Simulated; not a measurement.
# P, a composed functional: a self-consistent calculation at fixed positions

Program: an electronic-structure code (development build), plane waves with its own PAW datasets. The system is an isolated atom, molecule or cluster in a periodic box.

## Input

Lengths are in Å, energies in eV and positions fractional. Keys for the starting density, mixing and convergence are left out.

```yaml
crystal:
  lattice:
    - [9.03417, 0.0, 0.0]
    - [0.0, 10.230634, 0.0]
    - [0.0, 0.0, 8.342752]
  atoms:
    - { symbol: P, position: [0.202995, 0.963268, 0.871705] }
kpoints:
  mp_grid: { grid: [1, 1, 1], shift: [0.0, 0.0, 0.0] }
magnetization:
  spin_polarized: false
scf:
  occupations: { method: fermi_dirac, width: 0.0311 }
  lower_state_search: "off"
hamiltonian:
  pseudopotentials: { kind: paw }
  xc: { exchange: r2scan, correlation: pbe }
basis:
  ecutwfc: 500
```

## Result

- Free energy: -753.1486 eV per cell, -753.1486 eV per atom (its zero depends on the PAW datasets)
- Energy extrapolated to zero smearing: -753.0840 eV per cell
- Valence electrons: 5
- k-points at the start of the run: 1
- Spin: not polarised

Electrons near each atom are the smooth valence density's integral over a sphere (radii in Å: P 1.39). The spheres may overlap, only waves up to 11 Å⁻¹ are summed, and the values aren't ionic charges.

| Atom | Electrons |
|---|---|
| P 1 | 3.69 |

Long-wave Fourier components of the smooth valence density, as its integral over the cell times exp(-iG·r), in electrons:

| h k l | d, Å | Re | Im |
|---|---|---|---|
| 0 1 0 | 10.231 | 4.41 | 1.04 |
| 1 0 0 | 9.034 | 1.28 | -4.21 |
| 0 0 1 | 8.343 | 2.99 | 3.11 |
| 1 1 0 | 6.772 | 2.01 | -3.45 |
| 1 -1 0 | 6.772 | 0.26 | -3.99 |
| 0 1 1 | 6.465 | 1.99 | 3.37 |
| 0 1 -1 | 6.465 | 3.28 | -2.13 |
| 1 0 1 | 6.129 | 3.39 | -1.72 |
| 1 0 -1 | 6.129 | -1.86 | -3.32 |
| 1 1 1 | 5.258 | 3.36 | -0.82 |
| 1 1 -1 | 5.258 | -0.95 | -3.32 |
| 1 -1 1 | 5.258 | 2.64 | -2.23 |
| 1 -1 -1 | 5.258 | -2.33 | -2.55 |
| 0 2 0 | 5.115 | 3.03 | 1.51 |

This state isn't known to be the ground state.
